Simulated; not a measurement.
# Eu4Au2Sb6, a composed functional: a self-consistent calculation at fixed positions

Program: an electronic-structure code (development build), plane waves with its own PAW datasets. The cell is a known structure type with other elements put in, at an estimated volume. It was generated, and needn't be a real material.

## Input

Lengths are in Å, energies in eV and positions fractional. Keys for the starting density, mixing and convergence are left out.

```yaml
crystal:
  lattice:
    - [-4.651303, 8.05586, 0.0]
    - [4.651303, 0.0, 4.881781]
    - [4.651303, 8.05586, 0.0]
  atoms:
    - { symbol: Eu, position: [0.24852, 0.49704, 0.75148] }
    - { symbol: Eu, position: [0.75148, 0.50296, 0.24852] }
    - { symbol: Eu, position: [0.25, 0.5, 0.25] }
    - { symbol: Eu, position: [0.75, 0.5, 0.75] }
    - { symbol: Au, position: [0.66662, 0.0, 0.66662] }
    - { symbol: Au, position: [0.33338, 0.0, 0.33338] }
    - { symbol: Sb, position: [0.1647, 0.0, 0.1647] }
    - { symbol: Sb, position: [0.8353, 0.0, 0.8353] }
    - { symbol: Sb, position: [0.83414, 0.0, 0.33054] }
    - { symbol: Sb, position: [0.16586, 0.0, 0.66946] }
    - { symbol: Sb, position: [0.66946, 0.0, 0.16586] }
    - { symbol: Sb, position: [0.33054, 0.0, 0.83414] }
kpoints:
  mp_grid: { grid: [3, 4, 3], shift: [0.5, 0.5, 0.5] }
magnetization:
  spin_polarized: false
scf:
  occupations: { method: gaussian, width: 0.064 }
  lower_state_search: standard
hamiltonian:
  pseudopotentials: { kind: paw }
  xc: { exchange: r2scan, correlation: pbesol }
basis:
  ecutwfc: 500
```

## Result

- Free energy: -100545.8079 eV per cell, -8378.8173 eV per atom (its zero depends on the PAW datasets)
- Energy extrapolated to zero smearing: -100545.7696 eV per cell
- Valence electrons: 196
- k-points at the start of the run: 12
- Spin: not polarised

Electrons near each atom are the smooth valence density's integral over a sphere (radii in Å: Eu 1.40, Au 1.40, Sb 1.40). The spheres may overlap, only waves up to 11 Å⁻¹ are summed, and the values aren't ionic charges.

| Atom | Electrons |
|---|---|
| Eu 1 | 14.64 |
| Eu 2 | 14.64 |
| Eu 3 | 14.62 |
| Eu 4 | 14.62 |
| Au 5 | 17.92 |
| Au 6 | 17.92 |
| Sb 7 | 13.28 |
| Sb 8 | 13.28 |
| Sb 9 | 13.30 |
| Sb 10 | 13.30 |
| Sb 11 | 13.30 |
| Sb 12 | 13.30 |

Long-wave Fourier components of the smooth valence density, as its integral over the cell times exp(-iG·r), in electrons:

| h k l | d, Å | Re | Im |
|---|---|---|---|
| 1 0 1 | 8.056 | -2.79 | 0.00 |
| 0 0 1 | 6.214 | -2.87 | 0.00 |
| 0 1 1 | 6.214 | -2.87 | 0.00 |
| 1 0 0 | 6.214 | -2.87 | 0.00 |
| 1 -1 0 | 6.214 | -2.87 | 0.00 |
| 0 1 0 | 4.882 | 50.8 | 0.00 |
| 1 -1 -1 | 4.651 | 7.43 | 0.00 |
| 1 0 2 | 4.199 | 7.42 | 0.00 |
| 1 1 2 | 4.199 | 7.42 | 0.00 |
| 2 0 1 | 4.199 | 7.42 | 0.00 |
| 2 -1 1 | 4.199 | 7.42 | 0.00 |
| 1 1 1 | 4.175 | -2.61 | 0.00 |
| 1 -1 1 | 4.175 | -2.61 | 0.00 |
| 0 1 2 | 4.028 | 0.23 | 0.00 |

This state isn't known to be the ground state.
